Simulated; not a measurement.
# Sn2Y2Au, r2SCAN: a self-consistent calculation at fixed positions

Program: an electronic-structure code (development build), plane waves with its own PAW datasets. The cell is a crystal's, with a point defect. It was generated, and needn't be a real material.

## Input

Lengths are in Å, energies in eV and positions fractional. Keys for the starting density, mixing and convergence are left out.

```yaml
crystal:
  lattice:
    - [2.331558, 4.010102, -0.002421]
    - [-2.303555, 3.993935, -0.032562]
    - [0.047939, -0.032123, 7.382739]
  atoms:
    - { symbol: Sn, position: [0.7363, 0.563059, 0.497304] }
    - { symbol: Sn, position: [0.343067, 0.350565, 0.958216] }
    - { symbol: "Y", position: [0.924598, 0.050086, 0.252228] }
    - { symbol: "Y", position: [0.960921, 0.99251, 0.760815] }
    - { symbol: Au, position: [0.715428, 0.634466, 0.060905] }
kpoints:
  mp_grid: { grid: [5, 5, 3], shift: [0.5, 0.0, 0.0] }
magnetization:
  spin_polarized: false
scf:
  occupations: { method: cold, width: 0.0635 }
  lower_state_search: "off"
hamiltonian:
  pseudopotentials: { kind: paw }
  xc: r2scan
basis:
  ecutwfc: 500
```

## Result

- Free energy: -32962.6615 eV per cell, -6592.5323 eV per atom (its zero depends on the PAW datasets)
- Energy extrapolated to zero smearing: -32962.6617 eV per cell
- Valence electrons: 69
- k-points at the start of the run: 38
- Spin: not polarised

Electrons near each atom are the smooth valence density's integral over a sphere (radii in Å: Sn 1.40, Y 1.40, Au 1.40). The spheres may overlap, only waves up to 11 Å⁻¹ are summed, and the values aren't ionic charges.

| Atom | Electrons |
|---|---|
| Sn 1 | 12.35 |
| Sn 2 | 12.50 |
| Y 3 | 8.89 |
| Y 4 | 8.83 |
| Au 5 | 18.02 |

Long-wave Fourier components of the smooth valence density, as its integral over the cell times exp(-iG·r), in electrons:

| h k l | d, Å | Re | Im |
|---|---|---|---|
| 0 0 1 | 7.382 | 16.2 | -3.46 |
| 1 0 0 | 4.023 | 3.24 | 20.6 |
| 1 1 0 | 4.002 | -1.70 | -8.63 |
| 0 1 0 | 3.999 | -11.5 | 4.60 |
| 0 0 2 | 3.691 | 15.1 | -3.35 |
| 1 0 1 | 3.543 | 1.91 | -4.48 |
| 0 1 -1 | 3.539 | -8.15 | -3.82 |
| 1 1 -1 | 3.531 | 0.11 | 5.53 |
| 1 0 -1 | 3.522 | -14.9 | -4.76 |
| 1 1 1 | 3.505 | -14.5 | 9.24 |
| 0 1 1 | 3.493 | -1.01 | 0.83 |
| 0 1 -2 | 2.734 | -33.2 | 1.37 |
| 1 0 2 | 2.729 | -4.47 | 6.54 |
| 1 1 -2 | 2.725 | -8.51 | -13.0 |

This state isn't known to be the ground state.
